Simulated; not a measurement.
# Yb2Tl2, PBE: a self-consistent calculation at fixed positions

Program: an electronic-structure code (development build), plane waves with its own PAW datasets. The cell matches entry 1527557 of the Crystallography Open Database, at 0.963 times its volume per atom.

## Input

Lengths are in Å, energies in eV and positions fractional. Keys for the starting density, mixing and convergence are left out.

```yaml
crystal:
  lattice:
    - [3.77812462, 0.0, 0.0]
    - [0.0, 3.77812462, 0.0]
    - [0.0, 0.0, 7.55624923]
  atoms:
    - { symbol: Yb, position: [0.5, 0.5, 0.25], spin: 1.0 }
    - { symbol: Yb, position: [0.5, 0.5, 0.75], spin: 1.0 }
    - { symbol: Tl, position: [0.0, 0.0, 0.0] }
    - { symbol: Tl, position: [0.0, 0.0, 0.5] }
kpoints:
  mp_grid: { grid: [5, 5, 3], shift: [0.5, 0.5, 0.0] }
magnetization:
  spin_polarized: true
scf:
  occupations: { method: fermi_dirac }
  lower_state_search: "off"
hamiltonian:
  pseudopotentials: { kind: paw }
  xc: pbe
basis:
  ecutwfc: 420
```

## Result

- Free energy: -50480.0688 eV per cell, -12620.0172 eV per atom (its zero depends on the PAW datasets)
- Energy extrapolated to zero smearing: -50479.9861 eV per cell
- Valence electrons: 74
- k-points at the start of the run: 12
- Spin: collinear, with every site's spin moment under 0.01 μB

Electrons near each atom are the smooth valence density's integral over a sphere (radii in Å: Yb 1.40, Tl 1.40). The spheres may overlap, only waves up to 11 Å⁻¹ are summed, and the values aren't ionic charges.

| Atom | Electrons |
|---|---|
| Yb 1 | 22.02 |
| Yb 2 | 22.02 |
| Tl 3 | 11.40 |
| Tl 4 | 11.40 |

Long-wave Fourier components of the smooth valence density, as its integral over the cell times exp(-iG·r), in electrons:

| h k l | d, Å | Re | Im |
|---|---|---|---|
| 0 1 0 | 3.778 | -19.8 | 0.00 |
| 1 0 0 | 3.778 | -19.8 | 0.00 |
| 0 0 2 | 3.778 | -19.7 | 0.00 |
| 1 1 0 | 2.671 | 42.5 | 0.00 |
| 1 -1 0 | 2.671 | 42.5 | 0.00 |
| 0 1 2 | 2.671 | 42.5 | 0.00 |
| 0 1 -2 | 2.671 | 42.5 | 0.00 |
| 1 0 2 | 2.671 | 42.5 | 0.00 |
| 1 0 -2 | 2.671 | 42.5 | 0.00 |
| 1 1 2 | 2.181 | -17.4 | 0.00 |
| 1 1 -2 | 2.181 | -17.4 | 0.00 |
| 1 -1 2 | 2.181 | -17.4 | 0.00 |
| 1 -1 -2 | 2.181 | -17.4 | 0.00 |
| 0 2 0 | 1.889 | 29.1 | 0.00 |

This state isn't known to be the ground state.
